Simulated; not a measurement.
# Al2P2O8Ge, a composed functional: a self-consistent calculation at fixed positions

Program: an electronic-structure code (development build), plane waves with its own PAW datasets. The cell is a crystal's, with a point defect. It was generated, and needn't be a real material.

## Input

Lengths are in Å, energies in eV and positions fractional. Keys for the starting density, mixing and convergence are left out.

```yaml
crystal:
  lattice:
    - [2.601251, 3.715258, -0.036706]
    - [2.535841, -3.670073, -0.06063]
    - [0.111107, -0.018865, -6.123217]
  atoms:
    - { symbol: Al, position: [0.985795, 0.000815, 0.008053] }
    - { symbol: Al, position: [0.003048, 0.993024, 0.497535] }
    - { symbol: P, position: [0.361811, 0.641435, 0.779552] }
    - { symbol: P, position: [0.688051, 0.376494, 0.240709] }
    - { symbol: O, position: [0.231185, 0.267726, 0.755219] }
    - { symbol: O, position: [0.781596, 0.718397, 0.251195] }
    - { symbol: O, position: [0.246028, 0.231975, 0.250689] }
    - { symbol: O, position: [0.714359, 0.752214, 0.727877] }
    - { symbol: O, position: [0.748039, 0.274798, 0.018695] }
    - { symbol: O, position: [0.263999, 0.74938, 0.529034] }
    - { symbol: O, position: [0.26489, 0.746281, 0.980626] }
    - { symbol: O, position: [0.75487, 0.228073, 0.483668] }
    - { symbol: Ge, position: [0.408296, 0.815383, 0.280173] }
kpoints:
  mp_grid: { grid: [4, 4, 3], shift: [0.0, 0.0, 0.5] }
magnetization:
  spin_polarized: false
scf:
  occupations: { method: cold, width: 0.0373 }
  lower_state_search: "off"
hamiltonian:
  pseudopotentials: { kind: paw }
  xc: { exchange: { slater: 0.47, rpw86: 0.53 }, correlation: lda }
basis:
  ecutwfc: 420
```

## Result

- Free energy: -11429.0331 eV per cell, -879.1564 eV per atom (its zero depends on the PAW datasets)
- Energy extrapolated to zero smearing: -11429.0330 eV per cell
- Valence electrons: 78
- k-points at the start of the run: 26
- Spin: not polarised

Electrons near each atom are the smooth valence density's integral over a sphere (radii in Å: Al 1.40, P 1.39, O 0.95, Ge 1.40). The spheres may overlap, only waves up to 11 Å⁻¹ are summed, and the values aren't ionic charges.

| Atom | Electrons |
|---|---|
| Al 1 | 3.10 |
| Al 2 | 3.69 |
| P 3 | 9.52 |
| P 4 | 9.16 |
| O 5 | 5.94 |
| O 6 | 6.21 |
| O 7 | 5.84 |
| O 8 | 5.99 |
| O 9 | 6.02 |
| O 10 | 6.10 |
| O 11 | 6.12 |
| O 12 | 5.89 |
| Ge 13 | 14.84 |

Long-wave Fourier components of the smooth valence density, as its integral over the cell times exp(-iG·r), in electrons:

| h k l | d, Å | Re | Im |
|---|---|---|---|
| 0 0 1 | 6.120 | -2.11 | -12.1 |
| 1 0 0 | 4.251 | -10.2 | -5.70 |
| 0 1 0 | 4.181 | 2.06 | 10.2 |
| 1 -1 0 | 3.692 | -9.49 | 7.00 |
| 1 0 1 | 3.536 | 1.61 | 6.42 |
| 0 1 1 | 3.508 | 1.02 | -6.51 |
| 1 0 -1 | 3.448 | 0.93 | -6.24 |
| 0 1 -1 | 3.398 | -6.34 | 1.77 |
| 1 -1 -1 | 3.171 | 3.25 | -10.6 |
| 1 -1 1 | 3.152 | -1.35 | 6.07 |
| 0 0 2 | 3.060 | -12.0 | 2.43 |
| 1 1 0 | 2.567 | 3.73 | -11.2 |
| 1 0 2 | 2.516 | 10.3 | 2.24 |
| 0 1 2 | 2.510 | -2.81 | -6.09 |

This state isn't known to be the ground state.
